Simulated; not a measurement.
# PdPtF6, PBE with spin-orbit coupling: a self-consistent calculation at fixed positions

Program: an electronic-structure code (development build), plane waves with its own PAW datasets. The cell is strained, with displaced atoms. It was generated, and needn't be a real material. It carries a charge of +1 e.

## Input

Lengths are in Å, energies in eV and positions fractional. Keys for the starting density, mixing and convergence are left out.

```yaml
crystal:
  lattice:
    - [4.852713, 0.105643, 0.1176]
    - [-2.334867, 4.36604, 0.012293]
    - [0.050397, -2.868148, 4.730945]
  atoms:
    - { symbol: Pd, position: [0.015753, 0.023406, 0.988932], spin: 1, spin_axis: [0.00911, -0.5184, 0.85509] }
    - { symbol: Pt, position: [0.50633, 0.017471, 0.523083] }
    - { symbol: F, position: [0.256674, 0.172, 0.755034] }
    - { symbol: F, position: [0.554904, 0.843233, 0.71812] }
    - { symbol: F, position: [0.885337, 0.43737, 0.73224] }
    - { symbol: F, position: [0.705156, 0.788186, 0.245334] }
    - { symbol: F, position: [0.430913, 0.190012, 0.282424] }
    - { symbol: F, position: [0.107358, 0.547163, 0.26029] }
kpoints:
  mp_grid: { grid: [4, 5, 4], shift: [0.5, 0.5, 0.0] }
magnetization:
  noncollinear: true
  spin_orbit: true
scf:
  occupations: { method: fermi_dirac }
hamiltonian:
  pseudopotentials: { kind: paw_fr }
  xc: pbe
total_charge: 1
basis:
  ecutwfc: 420
```

## Result

- Free energy: -24381.2976 eV per cell, -3047.6622 eV per atom (its zero depends on the PAW datasets)
- Energy extrapolated to zero smearing: -24381.2377 eV per cell
- Valence electrons: 77
- k-points at the start of the run: 80
- Spin: spinor wavefunctions
- Total spin moment of the cell: about (0.7, -0.2, 0.9) μB

Electrons near each atom are the smooth valence density's integral over a sphere (radii in Å: Pd 1.40, Pt 1.40, F 0.96). The spheres may overlap, only waves up to 11 Å⁻¹ are summed, and the values aren't ionic charges. The spin moments are the program's own, under a smooth weight round each atom that overlaps its neighbours', so an atom can show some of a neighbour's spin and they needn't add up to the total.

| Atom | Electrons | Spin moment (x, y, z), μB |
|---|---|---|
| Pd 1 | 16.84 | 0.49, -0.13, 0.67 |
| Pt 2 | 17.82 | 0.00, 0.00, -0.01 |
| F 3 | 6.75 | 0.05, -0.01, 0.06 |
| F 4 | 6.80 | 0.02, 0.00, 0.03 |
| F 5 | 6.68 | 0.03, -0.01, 0.04 |
| F 6 | 6.60 | 0.02, 0.00, 0.02 |
| F 7 | 6.63 | 0.04, -0.01, 0.06 |
| F 8 | 6.61 | 0.06, -0.02, 0.09 |

Long-wave Fourier components of the smooth valence density, as the integral over the cell of the density times exp(-iG·r), in electrons:

| h k l | d, Å | Re | Im |
|---|---|---|---|
| 0 0 1 | 4.772 | -2.60 | 2.88 |
| 1 0 0 | 4.206 | -3.27 | -1.38 |
| 0 1 -1 | 4.182 | -4.52 | -5.89 |
| 1 -1 0 | 3.982 | -1.30 | -0.18 |
| 0 1 0 | 3.810 | 23.9 | -3.90 |
| 1 -1 1 | 3.648 | 25.0 | -1.08 |
| 1 0 -1 | 3.612 | 26.3 | -2.03 |
| 1 0 1 | 2.837 | 21.5 | -1.36 |
| 0 1 -2 | 2.739 | 17.7 | -0.98 |
| 1 -1 -1 | 2.684 | 22.1 | 3.45 |
| 1 1 -1 | 2.563 | 3.69 | -3.82 |
| 1 -2 1 | 2.470 | 4.88 | 1.95 |
| 0 1 1 | 2.437 | 5.09 | 3.79 |
| 2 -1 0 | 2.423 | 4.59 | -1.47 |

This state isn't known to be the ground state.
